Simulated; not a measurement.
# Tm2Ni2Sb2Pt2Sn2Hf2, a composed functional: a self-consistent calculation at fixed positions

Program: an electronic-structure code (development build), plane waves with its own PAW datasets. The cell is a stack of two films. It was generated, and needn't be a real material.

## Input

Lengths are in Å, energies in eV and positions fractional. Keys for the starting density, mixing and convergence are left out.

```yaml
crystal:
  lattice:
    - [4.485027, -0.001499, 0.003484]
    - [-2.243812, 3.92828, -0.004041]
    - [0.011703, -0.00892, 15.22048]
  atoms:
    - { symbol: Tm, position: [0.38477, 0.067524, 0.183051] }
    - { symbol: Tm, position: [0.700591, 0.714571, 0.401779] }
    - { symbol: Ni, position: [0.025288, 0.351352, 0.1266] }
    - { symbol: Ni, position: [0.397779, 0.00517, 0.363903] }
    - { symbol: Sb, position: [0.655488, 0.695616, 0.058386] }
    - { symbol: Sb, position: [0.016645, 0.406901, 0.295849] }
    - { symbol: Pt, position: [0.872851, 0.91565, 0.69076] }
    - { symbol: Pt, position: [0.234217, 0.596415, 0.938695] }
    - { symbol: Sn, position: [0.246556, 0.562573, 0.57066] }
    - { symbol: Sn, position: [0.55035, 0.238945, 0.805992] }
    - { symbol: Hf, position: [0.559645, 0.283703, 0.631132] }
    - { symbol: Hf, position: [0.927808, 0.956731, 0.877987] }
kpoints:
  mp_grid: { grid: [5, 5, 2], shift: [0.0, 0.5, 0.5] }
magnetization:
  spin_polarized: false
scf:
  occupations: { method: fermi_dirac }
  lower_state_search: "off"
hamiltonian:
  pseudopotentials: { kind: paw }
  xc: { exchange: rpw86, correlation: lyp }
basis:
  ecutwfc: 420
```

## Result

- Free energy: -119613.4620 eV per cell, -9967.7885 eV per atom (its zero depends on the PAW datasets)
- Energy extrapolated to zero smearing: -119612.9737 eV per cell
- Valence electrons: 228
- k-points at the start of the run: 25
- Spin: not polarised

Electrons near each atom are the smooth valence density's integral over a sphere (radii in Å: Tm 1.40, Ni 1.38, Sb 1.40, Pt 1.40, Sn 1.40, Hf 1.40). The spheres may overlap, only waves up to 11 Å⁻¹ are summed, and the values aren't ionic charges.

| Atom | Electrons |
|---|---|
| Tm 1 | 21.04 |
| Tm 2 | 21.04 |
| Ni 3 | 17.69 |
| Ni 4 | 17.76 |
| Sb 5 | 13.33 |
| Sb 6 | 13.43 |
| Pt 7 | 17.05 |
| Pt 8 | 17.10 |
| Sn 9 | 12.57 |
| Sn 10 | 12.54 |
| Hf 11 | 24.26 |
| Hf 12 | 24.11 |

Long-wave Fourier components of the smooth valence density, as its integral over the cell times exp(-iG·r), in electrons:

| h k l | d, Å | Re | Im |
|---|---|---|---|
| 0 0 1 | 15.220 | 4.43 | -0.92 |
| 0 0 2 | 7.610 | -14.1 | 1.09 |
| 0 0 3 | 5.074 | 12.9 | 6.95 |
| 0 1 0 | 3.928 | 13.1 | -4.57 |
| 1 -1 0 | 3.896 | 6.61 | -3.99 |
| 1 0 0 | 3.894 | -10.7 | 7.01 |
| 0 0 4 | 3.805 | -78.4 | 16.3 |
| 0 1 -1 | 3.804 | 2.46 | -5.15 |
| 0 1 1 | 3.802 | 5.24 | 6.01 |
| 1 -1 1 | 3.776 | 8.96 | 49.7 |
| 1 0 1 | 3.773 | 7.53 | -5.04 |
| 1 -1 -1 | 3.772 | -2.06 | -8.09 |
| 1 0 -1 | 3.772 | 49.8 | -14.9 |
| 0 1 -2 | 3.492 | 9.60 | 12.7 |

This state isn't known to be the ground state.
